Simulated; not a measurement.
# H, PBE: a self-consistent calculation at fixed positions

Program: an electronic-structure code (development build), plane waves with its own PAW datasets. The cell is a known structure type with other elements put in, then strained and with its atoms displaced. It was generated, and needn't be a real material.

## Input

Lengths are in Å, energies in eV and positions fractional. Keys for the starting density, mixing and convergence are left out.

```yaml
crystal:
  lattice:
    - [-0.000399, 1.821095, -0.000173]
    - [1.823943, -0.000399, -0.000529]
    - [0.912179, 0.910481, -1.403889]
  atoms:
    - { symbol: H, position: [0.937944, 0.016852, 0.035968] }
kpoints:
  mp_grid: { grid: [11, 11, 12], shift: [0.0, 0.5, 0.5] }
magnetization:
  spin_polarized: false
scf:
  occupations: { method: fermi_dirac }
  lower_state_search: "off"
hamiltonian:
  pseudopotentials: { kind: paw }
  xc: pbe
basis:
  ecutwfc: 420
```

## Result

- Free energy: -14.4656 eV per cell, -14.4656 eV per atom (its zero depends on the PAW datasets)
- Energy extrapolated to zero smearing: -14.4631 eV per cell
- Valence electrons: 1
- k-points at the start of the run: 726
- Spin: not polarised

Electrons near each atom are the smooth valence density's integral over a sphere (radii in Å: H 0.66). The spheres may overlap, only waves up to 11 Å⁻¹ are summed, and the values aren't ionic charges.

| Atom | Electrons |
|---|---|
| H 1 | 0.45 |

Long-wave Fourier components of the smooth valence density, as its integral over the cell times exp(-iG·r), in electrons:

| h k l | d, Å | Re | Im |
|---|---|---|---|
| 0 1 1 | 1.530 | 0.16 | -0.06 |
| 0 1 0 | 1.529 | 0.17 | -0.02 |
| 1 0 1 | 1.528 | 0.17 | 0.03 |
| 1 0 0 | 1.528 | 0.16 | 0.06 |
| 0 0 1 | 1.403 | 0.14 | -0.03 |
| 1 -1 0 | 1.289 | 0.10 | 0.05 |
| 1 1 1 | 1.288 | 0.11 | 0.01 |
| 1 -1 -1 | 0.950 | 0.04 | 0.03 |
| 1 1 2 | 0.949 | 0.05 | -0.01 |
| 1 -1 1 | 0.949 | 0.05 | 0.01 |
| 1 1 0 | 0.949 | 0.05 | 0.01 |
| 0 2 1 | 0.912 | 0.04 | -0.02 |
| 2 0 1 | 0.910 | 0.04 | 0.02 |
| 0 1 2 | 0.833 | 0.03 | -0.02 |

This state isn't known to be the ground state.
